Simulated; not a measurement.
# Cl8Y2, r2SCAN: a self-consistent calculation at fixed positions

Program: an electronic-structure code (development build), plane waves with its own PAW datasets. The cell is a known structure type with other elements put in, at an estimated volume. It was generated, and needn't be a real material.

## Input

Lengths are in Å, energies in eV and positions fractional. Keys for the starting density, mixing and convergence are left out.

```yaml
crystal:
  lattice:
    - [5.828171, 3.560484, 0.0]
    - [5.828171, -3.560484, 0.0]
    - [0.068617, 0.0, -6.048246]
  atoms:
    - { symbol: Cl, position: [0.25769, 0.99429, 0.6023] }
    - { symbol: Cl, position: [0.00571, 0.74231, 0.8977] }
    - { symbol: Cl, position: [0.74231, 0.00571, 0.3977] }
    - { symbol: Cl, position: [0.99429, 0.25769, 0.1023] }
    - { symbol: Cl, position: [0.49573, 0.27109, 0.92442] }
    - { symbol: Cl, position: [0.72891, 0.50427, 0.57558] }
    - { symbol: Cl, position: [0.50427, 0.72891, 0.07558] }
    - { symbol: Cl, position: [0.27109, 0.49573, 0.42442] }
    - { symbol: "Y", position: [0.3392, 0.6608, 0.75] }
    - { symbol: "Y", position: [0.6608, 0.3392, 0.25] }
kpoints:
  mp_grid: { grid: [3, 3, 3], shift: [0.0, 0.0, 0.5] }
magnetization:
  spin_polarized: false
scf:
  occupations: { method: fermi_dirac, width: 0.014 }
  lower_state_search: "off"
hamiltonian:
  pseudopotentials: { kind: paw }
  xc: r2scan
basis:
  ecutwfc: 500
```

## Result

- Free energy: -16402.3376 eV per cell, -1640.2338 eV per atom (its zero depends on the PAW datasets)
- Energy extrapolated to zero smearing: -16402.3285 eV per cell
- Valence electrons: 78
- k-points at the start of the run: 10
- Spin: not polarised

Electrons near each atom are the smooth valence density's integral over a sphere (radii in Å: Cl 1.28, Y 1.40). The spheres may overlap, only waves up to 11 Å⁻¹ are summed, and the values aren't ionic charges.

| Atom | Electrons |
|---|---|
| Cl 1 | 6.24 |
| Cl 2 | 6.24 |
| Cl 3 | 6.24 |
| Cl 4 | 6.24 |
| Cl 5 | 6.29 |
| Cl 6 | 6.29 |
| Cl 7 | 6.29 |
| Cl 8 | 6.29 |
| Y 9 | 9.45 |
| Y 10 | 9.45 |

Long-wave Fourier components of the smooth valence density, as its integral over the cell times exp(-iG·r), in electrons:

| h k l | d, Å | Re | Im |
|---|---|---|---|
| 1 0 0 | 6.077 | -11.4 | 0.00 |
| 0 1 0 | 6.077 | -11.4 | 0.00 |
| 1 1 0 | 5.828 | 19.3 | 0.00 |
| 0 1 1 | 4.300 | -14.8 | 0.00 |
| 1 0 1 | 4.300 | 14.8 | 0.00 |
| 0 1 -1 | 4.274 | 13.4 | 0.00 |
| 1 0 -1 | 4.274 | -13.4 | 0.00 |
| 1 -1 0 | 3.561 | -4.26 | 0.00 |
| 2 1 0 | 3.411 | -7.05 | 0.00 |
| 1 2 0 | 3.411 | -7.05 | 0.00 |
| 1 -1 1 | 3.068 | 5.33 | 0.00 |
| 1 -1 -1 | 3.068 | -5.33 | 0.00 |
| 2 0 0 | 3.038 | -4.44 | 0.00 |
| 0 2 0 | 3.038 | -4.44 | 0.00 |

This state isn't known to be the ground state.
